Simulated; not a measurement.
# Ti4Fe4, r2SCAN: a self-consistent calculation at fixed positions

Program: an electronic-structure code (development build), plane waves with its own PAW datasets. The cell is a crystal's, with a point defect. It was generated, and needn't be a real material.

## Input

Lengths are in Å, energies in eV and positions fractional. Keys for the starting density, mixing and convergence are left out.

```yaml
crystal:
  lattice:
    - [6.076869, 2.944367, -0.018256]
    - [-0.004042, 5.896818, 0.005623]
    - [-0.010534, 0.002812, 3.010533]
  atoms:
    - { symbol: Ti, position: [0.223214, 0.139167, 0.510327] }
    - { symbol: Fe, position: [0.233835, 0.629131, 0.495447] }
    - { symbol: Ti, position: [0.770163, 0.357441, 0.524215] }
    - { symbol: Ti, position: [0.759418, 0.881049, 0.455038] }
    - { symbol: Fe, position: [0.022489, 0.986676, 0.972386] }
    - { symbol: Fe, position: [0.013059, 0.488657, 0.047744] }
    - { symbol: Fe, position: [0.528872, 0.249514, 0.947404] }
    - { symbol: Ti, position: [0.525938, 0.755852, 0.00501] }
kpoints:
  mp_grid: { grid: [3, 4, 6], shift: [0.0, 0.0, 0.0] }
magnetization:
  spin_polarized: false
scf:
  occupations: { method: fermi_dirac }
  lower_state_search: "off"
hamiltonian:
  pseudopotentials: { kind: paw }
  xc: r2scan
basis:
  ecutwfc: 500
```

## Result

- Free energy: -27958.5653 eV per cell, -3494.8207 eV per atom (its zero depends on the PAW datasets)
- Energy extrapolated to zero smearing: -27958.3957 eV per cell
- Valence electrons: 112
- k-points at the start of the run: 38
- Spin: not polarised

Electrons near each atom are the smooth valence density's integral over a sphere (radii in Å: Ti 1.40, Fe 1.40). The spheres may overlap, only waves up to 11 Å⁻¹ are summed, and the values aren't ionic charges.

| Atom | Electrons |
|---|---|
| Ti 1 | 11.25 |
| Fe 2 | 15.73 |
| Ti 3 | 11.30 |
| Ti 4 | 11.30 |
| Fe 5 | 16.05 |
| Fe 6 | 16.02 |
| Fe 7 | 15.85 |
| Ti 8 | 11.18 |

Long-wave Fourier components of the smooth valence density, as its integral over the cell times exp(-iG·r), in electrons:

| h k l | d, Å | Re | Im |
|---|---|---|---|
| 1 0 0 | 6.079 | 9.51 | -2.96 |
| 0 1 0 | 5.308 | -1.89 | -2.42 |
| 1 1 0 | 5.303 | 3.89 | 7.22 |
| 1 -1 0 | 3.342 | -5.26 | -0.13 |
| 2 1 0 | 3.338 | 1.43 | -8.14 |
| 2 0 0 | 3.039 | 7.59 | -13.7 |
| 0 0 1 | 3.010 | 7.44 | 1.32 |
| 1 2 0 | 2.948 | 8.09 | -2.86 |
| 1 0 -1 | 2.705 | 0.38 | 9.42 |
| 1 0 1 | 2.690 | 1.12 | 0.40 |
| 0 2 0 | 2.654 | 1.15 | -0.47 |
| 2 2 0 | 2.651 | 1.10 | 8.81 |
| 0 1 1 | 2.624 | 8.90 | -1.78 |
| 1 1 -1 | 2.619 | -1.57 | -7.28 |

This state isn't known to be the ground state.
